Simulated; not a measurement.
# BaLu2Sn2, PBE: a self-consistent calculation at fixed positions

Program: an electronic-structure code (development build), plane waves with its own PAW datasets. The cell is a known structure type with other elements put in, at an estimated volume. It was generated, and needn't be a real material.

## Input

Lengths are in Å, energies in eV and positions fractional. Keys for the starting density, mixing and convergence are left out.

```yaml
crystal:
  lattice:
    - [0.0, 4.871951, 0.0]
    - [4.871951, 0.0, 0.0]
    - [2.435975, 2.435975, -5.748091]
  atoms:
    - { symbol: Ba, position: [0.0, 0.0, 0.0] }
    - { symbol: Lu, position: [0.75, 0.25, 0.5] }
    - { symbol: Lu, position: [0.25, 0.75, 0.5] }
    - { symbol: Sn, position: [0.376, 0.376, 0.248] }
    - { symbol: Sn, position: [0.624, 0.624, 0.752] }
kpoints:
  mp_grid: { grid: [4, 4, 3], shift: [0.5, 0.5, 0.5] }
magnetization:
  spin_polarized: false
scf:
  occupations: { method: fermi_dirac }
  lower_state_search: "off"
hamiltonian:
  pseudopotentials: { kind: paw }
  xc: pbe
basis:
  ecutwfc: 420
```

## Result

- Free energy: -47464.0311 eV per cell, -9492.8062 eV per atom (its zero depends on the PAW datasets)
- Energy extrapolated to zero smearing: -47463.9792 eV per cell
- Valence electrons: 88
- k-points at the start of the run: 16
- Spin: not polarised

Electrons near each atom are the smooth valence density's integral over a sphere (radii in Å: Ba 1.40, Lu 1.40, Sn 1.40). The spheres may overlap, only waves up to 11 Å⁻¹ are summed, and the values aren't ionic charges.

| Atom | Electrons |
|---|---|
| Ba 1 | 7.42 |
| Lu 2 | 23.05 |
| Lu 3 | 23.05 |
| Sn 4 | 12.61 |
| Sn 5 | 12.61 |

Long-wave Fourier components of the smooth valence density, as its integral over the cell times exp(-iG·r), in electrons:

| h k l | d, Å | Re | Im |
|---|---|---|---|
| 0 0 1 | 5.748 | -36.8 | 0.00 |
| 0 1 0 | 4.486 | -9.43 | 0.00 |
| 0 1 1 | 4.486 | -9.43 | 0.00 |
| 1 0 0 | 4.486 | -9.43 | 0.00 |
| 1 0 1 | 4.486 | -9.43 | 0.00 |
| 1 1 1 | 3.445 | -14.3 | 0.00 |
| 1 -1 0 | 3.445 | -14.3 | 0.00 |
| 0 1 2 | 3.012 | 14.9 | 0.00 |
| 0 1 -1 | 3.012 | 14.9 | 0.00 |
| 1 0 2 | 3.012 | 14.9 | 0.00 |
| 1 0 -1 | 3.012 | 14.9 | 0.00 |
| 1 1 0 | 2.955 | 37.5 | 0.00 |
| 1 1 2 | 2.955 | 37.5 | 0.00 |
| 1 -1 1 | 2.955 | 37.5 | 0.00 |

This state isn't known to be the ground state.
